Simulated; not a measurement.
# Ag4Cl4, a composed functional: a self-consistent calculation at fixed positions

Program: an electronic-structure code (development build), plane waves with its own PAW datasets. The cell is strained, with displaced atoms. It was generated, and needn't be a real material.

## Input

Lengths are in Å, energies in eV and positions fractional. Keys for the starting density, mixing and convergence are left out.

```yaml
crystal:
  lattice:
    - [-2.729226, -0.016479, 2.750368]
    - [2.514838, -5.437357, 2.568938]
    - [2.78204, 5.6716, 2.770223]
  atoms:
    - { symbol: Ag, position: [0.955718, 0.998207, 0.989816] }
    - { symbol: Ag, position: [0.000729, 0.512023, 0.501928] }
    - { symbol: Ag, position: [0.508232, 0.998935, 0.491856] }
    - { symbol: Ag, position: [0.492543, 0.500097, 0.00598] }
    - { symbol: Cl, position: [0.010724, 0.237699, 0.74634] }
    - { symbol: Cl, position: [0.979167, 0.753786, 0.255075] }
    - { symbol: Cl, position: [0.513815, 0.24872, 0.27152] }
    - { symbol: Cl, position: [0.501314, 0.757484, 0.734444] }
kpoints:
  mp_grid: { grid: [3, 2, 2], shift: [0, 0, 0] }
magnetization:
  spin_polarized: false
scf:
  occupations: { method: methfessel_paxton, width: 0.0163 }
hamiltonian:
  pseudopotentials: { kind: paw }
  xc: { preset: r2scan0, exx: 0.322 }
basis:
  ecutwfc: 500
```

## Result

The hybrid ran on the mesh above. Its free energy and density were then corrected to a 5×3×3 mesh, by adding the change that an r2SCAN run showed between the two meshes.

- Free energy: -34751.8872 eV per cell, -4343.9859 eV per atom (its zero depends on the PAW datasets)
- Valence electrons: 104
- k-points at the start of the run: 8
- Spin: not polarised

Electrons near each atom are the smooth valence density's integral over a sphere (radii in Å: Ag 1.40, Cl 1.28). The spheres may overlap, only waves up to 11 Å⁻¹ are summed, and the values aren't ionic charges.

| Atom | Electrons |
|---|---|
| Ag 1 | 17.92 |
| Ag 2 | 17.95 |
| Ag 3 | 18.00 |
| Ag 4 | 17.88 |
| Cl 5 | 6.27 |
| Cl 6 | 6.29 |
| Cl 7 | 6.28 |
| Cl 8 | 6.29 |

Long-wave Fourier components of the smooth valence density, as its integral over the cell times exp(-iG·r), in electrons:

| h k l | d, Å | Re | Im |
|---|---|---|---|
| 0 0 1 | 6.403 | -1.79 | -0.19 |
| 0 1 0 | 6.050 | 0.98 | 1.59 |
| 0 1 -1 | 5.546 | -0.14 | -2.17 |
| 1 0 0 | 3.874 | -0.56 | 4.79 |
| 0 1 1 | 3.755 | -0.05 | 0.08 |
| 0 1 -2 | 3.401 | -2.18 | -3.27 |
| 1 0 1 | 3.318 | 1.03 | 4.58 |
| 1 0 -1 | 3.312 | -0.72 | 0.18 |
| 1 1 0 | 3.280 | -0.83 | 6.12 |
| 1 -1 0 | 3.246 | 0.19 | 4.02 |
| 0 2 -1 | 3.240 | 0.86 | 2.23 |
| 0 0 2 | 3.201 | 37.7 | 2.08 |
| 1 1 -1 | 3.189 | 37.3 | 1.79 |
| 1 -1 1 | 3.163 | 37.0 | 5.44 |

This state isn't known to be the ground state.
